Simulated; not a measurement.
# NaHO3, r2SCAN: a self-consistent calculation at fixed positions

Program: an electronic-structure code (development build), plane waves with its own PAW datasets. The cell is a known structure type with other elements put in, at an estimated volume. It was generated, and needn't be a real material.

## Input

Lengths are in Å, energies in eV and positions fractional. Keys for the starting density, mixing and convergence are left out.

```yaml
crystal:
  lattice:
    - [3.61941, 0.0, 0.0]
    - [0.0, 3.61941, 0.0]
    - [0.0, 0.0, 3.61941]
  atoms:
    - { symbol: Na, position: [0.0, 0.0, 0.0] }
    - { symbol: H, position: [0.5, 0.5, 0.5] }
    - { symbol: O, position: [0.5, 0.5, 0.0] }
    - { symbol: O, position: [0.0, 0.5, 0.5] }
    - { symbol: O, position: [0.5, 0.0, 0.5] }
kpoints:
  mp_grid: { grid: [5, 5, 5], shift: [0.0, 0.0, 0.0] }
magnetization:
  spin_polarized: false
scf:
  occupations: { method: fermi_dirac }
  lower_state_search: "off"
hamiltonian:
  pseudopotentials: { kind: paw }
  xc: r2scan
basis:
  ecutwfc: 500
```

## Result

- Free energy: -3198.6823 eV per cell, -639.7365 eV per atom (its zero depends on the PAW datasets)
- Energy extrapolated to zero smearing: -3198.5720 eV per cell
- Valence electrons: 28
- k-points at the start of the run: 10
- Spin: not polarised

Electrons near each atom are the smooth valence density's integral over a sphere (radii in Å: Na 1.40, H 0.66, O 0.95). The spheres may overlap, only waves up to 11 Å⁻¹ are summed, and the values aren't ionic charges.

| Atom | Electrons |
|---|---|
| Na 1 | 8.33 |
| H 2 | 0.36 |
| O 3 | 5.24 |
| O 4 | 5.24 |
| O 5 | 5.24 |

Long-wave Fourier components of the smooth valence density, as its integral over the cell times exp(-iG·r), in electrons:

| h k l | d, Å | Re | Im |
|---|---|---|---|
| 0 0 1 | 3.619 | 1.85 | 0.00 |
| 0 1 0 | 3.619 | 1.85 | 0.00 |
| 1 0 0 | 3.619 | 1.85 | 0.00 |
| 0 1 1 | 2.559 | 2.70 | 0.00 |
| 0 1 -1 | 2.559 | 2.70 | 0.00 |
| 1 0 1 | 2.559 | 2.70 | 0.00 |
| 1 0 -1 | 2.559 | 2.70 | 0.00 |
| 1 1 0 | 2.559 | 2.70 | 0.00 |
| 1 -1 0 | 2.559 | 2.70 | 0.00 |
| 1 1 1 | 2.090 | 14.4 | 0.00 |
| 1 1 -1 | 2.090 | 14.4 | 0.00 |
| 1 -1 1 | 2.090 | 14.4 | 0.00 |
| 1 -1 -1 | 2.090 | 14.4 | 0.00 |
| 0 0 2 | 1.810 | 12.5 | 0.00 |

This state isn't known to be the ground state.
